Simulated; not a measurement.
# SnCo2Nb, HSE06: a self-consistent calculation at fixed positions

Program: an electronic-structure code (development build), plane waves with its own PAW datasets. The cell matches entry 1525519 of the Crystallography Open Database, at 0.972 times its volume per atom.

## Input

Lengths are in Å, energies in eV and positions fractional. Keys for the starting density, mixing and convergence are left out.

```yaml
crystal:
  lattice:
    - [0.0, 3.047894, 3.047894]
    - [3.047894, 0.0, 3.047894]
    - [3.047894, 3.047894, 0.0]
  atoms:
    - { symbol: Sn, position: [0.5, 0.5, 0.5] }
    - { symbol: Co, position: [0.25, 0.25, 0.25], spin: 3.0 }
    - { symbol: Co, position: [0.75, 0.75, 0.75], spin: 3.0 }
    - { symbol: Nb, position: [0.0, 0.0, 0.0], spin: 1.0 }
kpoints:
  mp_grid: { grid: [5, 5, 5], shift: [0, 0, 0] }
magnetization:
  spin_polarized: true
scf:
  occupations: { method: fermi_dirac }
hamiltonian:
  pseudopotentials: { kind: paw }
  xc: hse06
basis:
  ecutwfc: 420
```

## Result

- Free energy: -20831.8167 eV per cell, -5207.9542 eV per atom (its zero depends on the PAW datasets)
- Energy extrapolated to zero smearing: -20831.7975 eV per cell
- Valence electrons: 61
- k-points at the start of the run: 10
- Spin: collinear
- Total spin moment of the cell: about 3.0 μB

Electrons near each atom are the smooth valence density's integral over a sphere (radii in Å: Sn 1.40, Co 1.39, Nb 1.40). The spheres may overlap, only waves up to 11 Å⁻¹ are summed, and the values aren't ionic charges. The spin moments are the program's own, from other spheres that don't overlap.

| Atom | Electrons | Spin moment, μB |
|---|---|---|
| Sn 1 | 12.71 | 0.00 |
| Co 2 | 16.93 | 1.59 |
| Co 3 | 16.93 | 1.59 |
| Nb 4 | 11.52 | 0.07 |

Long-wave Fourier components of the smooth valence density, as its integral over the cell times exp(-iG·r), in electrons:

| h k l | d, Å | Re | Im |
|---|---|---|---|
| 0 0 1 | 3.519 | -1.33 | 0.00 |
| 0 1 0 | 3.519 | -1.33 | 0.00 |
| 1 0 0 | 3.519 | -1.33 | 0.00 |
| 1 1 1 | 3.519 | -1.33 | 0.00 |
| 0 1 1 | 3.048 | -10.4 | 0.00 |
| 1 0 1 | 3.048 | -10.4 | 0.00 |
| 1 1 0 | 3.048 | -10.4 | 0.00 |
| 0 1 -1 | 2.155 | 30.3 | 0.00 |
| 1 0 -1 | 2.155 | 30.3 | 0.00 |
| 1 1 2 | 2.155 | 30.3 | 0.00 |
| 1 2 1 | 2.155 | 30.3 | 0.00 |
| 1 -1 0 | 2.155 | 30.3 | 0.00 |
| 2 1 1 | 2.155 | 30.3 | 0.00 |
| 0 1 2 | 1.838 | -1.56 | 0.00 |

This state isn't known to be the ground state.
